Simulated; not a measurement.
# I4Tl2Ag2, PBE: a self-consistent calculation at fixed positions

Program: an electronic-structure code (development build), plane waves with its own PAW datasets. The cell is strained, with displaced atoms. It was generated, and needn't be a real material.

## Input

Lengths are in Å, energies in eV and positions fractional. Keys for the starting density, mixing and convergence are left out.

```yaml
crystal:
  lattice:
    - [-4.27598, 4.252884, 3.881064]
    - [4.256426, -4.247258, 3.853648]
    - [4.183976, 4.155254, -3.874939]
  atoms:
    - { symbol: I, position: [0.702742, 0.191407, 0.881818] }
    - { symbol: I, position: [0.160264, 0.32357, 0.50696] }
    - { symbol: I, position: [0.32675, 0.832444, 0.128313] }
    - { symbol: I, position: [0.804349, 0.660034, 0.507228] }
    - { symbol: Tl, position: [0.261559, 0.248881, 0.006474] }
    - { symbol: Tl, position: [0.772527, 0.766843, 0.020983] }
    - { symbol: Ag, position: [0.259551, 0.736134, 0.498838] }
    - { symbol: Ag, position: [0.749276, 0.227032, 0.482634] }
kpoints:
  mp_grid: { grid: [3, 3, 3], shift: [0.0, 0.0, 0.0] }
magnetization:
  spin_polarized: false
scf:
  occupations: { method: cold, width: 0.1829 }
  lower_state_search: "off"
hamiltonian:
  pseudopotentials: { kind: paw }
  xc: pbe
basis:
  ecutwfc: 420
```

## Result

- Free energy: -68124.3861 eV per cell, -8515.5483 eV per atom (its zero depends on the PAW datasets)
- Energy extrapolated to zero smearing: -68124.3861 eV per cell
- Valence electrons: 132
- k-points at the start of the run: 14
- Spin: not polarised

Electrons near each atom are the smooth valence density's integral over a sphere (radii in Å: I 1.40, Tl 1.40, Ag 1.40). The spheres may overlap, only waves up to 11 Å⁻¹ are summed, and the values aren't ionic charges.

| Atom | Electrons |
|---|---|
| I 1 | 15.07 |
| I 2 | 15.13 |
| I 3 | 15.09 |
| I 4 | 15.08 |
| Tl 5 | 11.12 |
| Tl 6 | 11.12 |
| Ag 7 | 17.89 |
| Ag 8 | 18.02 |

Long-wave Fourier components of the smooth valence density, as its integral over the cell times exp(-iG·r), in electrons:

| h k l | d, Å | Re | Im |
|---|---|---|---|
| 1 -1 0 | 6.022 | -24.8 | 5.12 |
| 0 0 1 | 5.892 | -20.7 | -3.15 |
| 1 0 -1 | 5.716 | -2.49 | -2.59 |
| 1 0 0 | 5.696 | 1.26 | 2.44 |
| 0 1 -1 | 5.688 | 5.75 | 1.79 |
| 0 1 0 | 5.688 | 0.31 | -1.62 |
| 1 -1 -1 | 4.219 | 16.2 | -7.32 |
| 1 -1 1 | 4.203 | 14.5 | -4.45 |
| 1 1 -1 | 3.867 | 1.52 | 2.05 |
| 2 -1 -1 | 3.421 | -31.3 | -4.07 |
| 2 -1 0 | 3.412 | 30.3 | 2.75 |
| 1 -2 0 | 3.407 | -32.4 | -0.63 |
| 1 -2 1 | 3.403 | 28.1 | -0.56 |
| 1 0 -2 | 3.371 | 30.8 | 1.01 |

This state isn't known to be the ground state.
